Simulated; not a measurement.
# K2Fe2S6, a composed functional +U: a self-consistent calculation at fixed positions

Program: an electronic-structure code (development build), plane waves with its own PAW datasets. The cell is a known structure type with other elements put in, at an estimated volume. It was generated, and needn't be a real material.

## Input

Lengths are in Å, energies in eV and positions fractional. Keys for the starting density, mixing and convergence are left out.

```yaml
crystal:
  lattice:
    - [3.34210401, 5.68125969, 0.0]
    - [3.34210401, -5.68125969, 0.0]
    - [0.0, 0.0, -5.53891403]
  atoms:
    - { symbol: K, position: [0.3364, 0.6636, 0.75] }
    - { symbol: K, position: [0.6636, 0.3364, 0.25] }
    - { symbol: Fe, position: [0.0, 0.0, 0.0] }
    - { symbol: Fe, position: [0.0, 0.0, 0.5] }
    - { symbol: S, position: [0.8303, 0.1697, 0.75] }
    - { symbol: S, position: [0.1697, 0.8303, 0.25] }
    - { symbol: S, position: [0.3271, 0.1601, 0.75] }
    - { symbol: S, position: [0.6729, 0.8399, 0.25] }
    - { symbol: S, position: [0.1601, 0.3271, 0.25] }
    - { symbol: S, position: [0.8399, 0.6729, 0.75] }
kpoints:
  mp_grid: { grid: [3, 3, 3], shift: [0.5, 0.5, 0.5] }
magnetization:
  spin_polarized: false
scf:
  occupations: { method: fermi_dirac }
  lower_state_search: "off"
hamiltonian:
  pseudopotentials: { kind: paw }
  xc: { exchange: b88, correlation: pbe }
  hubbard:
    projectors: all-electron-ortho-atomic
    sites: [{ species: Fe, l: d, u_eff: 2.6 }]
basis:
  ecutwfc: 420
```

## Result

- Free energy: -17491.7098 eV per cell, -1749.1710 eV per atom (its zero depends on the PAW datasets)
- Energy extrapolated to zero smearing: -17491.4841 eV per cell
- Valence electrons: 86
- k-points at the start of the run: 8
- Spin: not polarised

Electrons near each atom are the smooth valence density's integral over a sphere (radii in Å: K 1.40, Fe 1.40, S 1.32). The spheres may overlap, only waves up to 11 Å⁻¹ are summed, and the values aren't ionic charges.

| Atom | Electrons |
|---|---|
| K 1 | 7.83 |
| K 2 | 7.83 |
| Fe 3 | 15.98 |
| Fe 4 | 15.98 |
| S 5 | 5.15 |
| S 6 | 5.15 |
| S 7 | 5.19 |
| S 8 | 5.19 |
| S 9 | 5.19 |
| S 10 | 5.19 |

Eigenvalues of the Hubbard occupation matrices (for one spin):

- Fe 3 3d: 0.50 0.51 0.59 0.90 0.90
- Fe 4 3d: 0.50 0.51 0.59 0.90 0.90

Long-wave Fourier components of the smooth valence density, as its integral over the cell times exp(-iG·r), in electrons:

| h k l | d, Å | Re | Im |
|---|---|---|---|
| 0 1 0 | 5.761 | 26.5 | 0.00 |
| 1 0 0 | 5.761 | 26.5 | 0.00 |
| 1 -1 0 | 5.681 | 26.3 | 0.00 |
| 0 1 1 | 3.993 | -4.39 | 0.00 |
| 0 1 -1 | 3.993 | 4.39 | 0.00 |
| 1 0 1 | 3.993 | 4.39 | 0.00 |
| 1 0 -1 | 3.993 | -4.39 | 0.00 |
| 1 -1 1 | 3.966 | -4.33 | 0.00 |
| 1 -1 -1 | 3.966 | 4.33 | 0.00 |
| 1 1 0 | 3.342 | 28.9 | 0.00 |
| 1 -2 0 | 3.295 | 28.7 | 0.00 |
| 2 -1 0 | 3.295 | 28.7 | 0.00 |
| 0 2 0 | 2.881 | 10.5 | 0.00 |
| 2 0 0 | 2.881 | 10.5 | 0.00 |

This state isn't known to be the ground state.
